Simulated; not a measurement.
# La2Sb2, a composed functional: a self-consistent calculation at fixed positions

Program: an electronic-structure code (development build), plane waves with its own PAW datasets. The cell is strained, with displaced atoms. It was generated, and needn't be a real material.

## Input

Lengths are in Å, energies in eV and positions fractional. Keys for the starting density, mixing and convergence are left out.

```yaml
crystal:
  lattice:
    - [-3.079376, 6.199744, 3.251074]
    - [3.165153, -0.038769, 3.414389]
    - [3.077407, 3.0744, 0.048976]
  atoms:
    - { symbol: La, position: [0.021929, 0.992995, 0.955315] }
    - { symbol: La, position: [0.492472, 0.496633, 0.061512] }
    - { symbol: Sb, position: [0.253321, 0.751845, 0.500286] }
    - { symbol: Sb, position: [0.753587, 0.270372, 0.534342] }
kpoints:
  mp_grid: { grid: [2, 3, 3], shift: [0, 0, 0] }
magnetization:
  spin_polarized: false
scf:
  occupations: { method: fermi_dirac, width: 0.0955 }
hamiltonian:
  pseudopotentials: { kind: paw }
  xc:
    exchange: hjs_pbesol
    correlation: pbesol
    exx: { coeff: 0.314, omega: 0.19 }
basis:
  ecutwfc: 420
```

## Result

The hybrid ran on the mesh above. Its free energy and density were then corrected to a 3×5×5 mesh, by adding the change that a PBEsol run showed between the two meshes.

- Free energy: -25277.2264 eV per cell, -6319.3066 eV per atom (its zero depends on the PAW datasets)
- Valence electrons: 52
- k-points at the start of the run: 10
- Spin: not polarised

Electrons near each atom are the smooth valence density's integral over a sphere (radii in Å: La 1.40, Sb 1.40). The spheres may overlap, only waves up to 11 Å⁻¹ are summed, and the values aren't ionic charges.

| Atom | Electrons |
|---|---|
| La 1 | 8.19 |
| La 2 | 8.18 |
| Sb 3 | 13.46 |
| Sb 4 | 13.31 |

Long-wave Fourier components of the smooth valence density, as its integral over the cell times exp(-iG·r), in electrons:

| h k l | d, Å | Re | Im |
|---|---|---|---|
| 1 0 0 | 7.249 | -0.05 | -1.62 |
| 0 1 0 | 4.041 | -1.28 | 0.25 |
| 0 1 1 | 3.782 | 3.53 | 3.11 |
| 1 -1 0 | 3.745 | -10.3 | -1.86 |
| 1 0 1 | 3.741 | -1.99 | 2.91 |
| 1 1 1 | 3.683 | -9.91 | 3.44 |
| 2 0 0 | 3.624 | -10.4 | -0.04 |
| 0 0 1 | 3.612 | -10.6 | 1.71 |
| 1 1 0 | 3.347 | 28.9 | -1.91 |
| 1 -1 -1 | 3.098 | 25.3 | 2.67 |
| 2 0 1 | 3.096 | 26.0 | -3.91 |
| 2 1 1 | 2.942 | -2.69 | 1.92 |
| 2 -1 0 | 2.894 | 0.78 | -1.37 |
| 1 0 -1 | 2.887 | 1.85 | -2.93 |

This state isn't known to be the ground state.
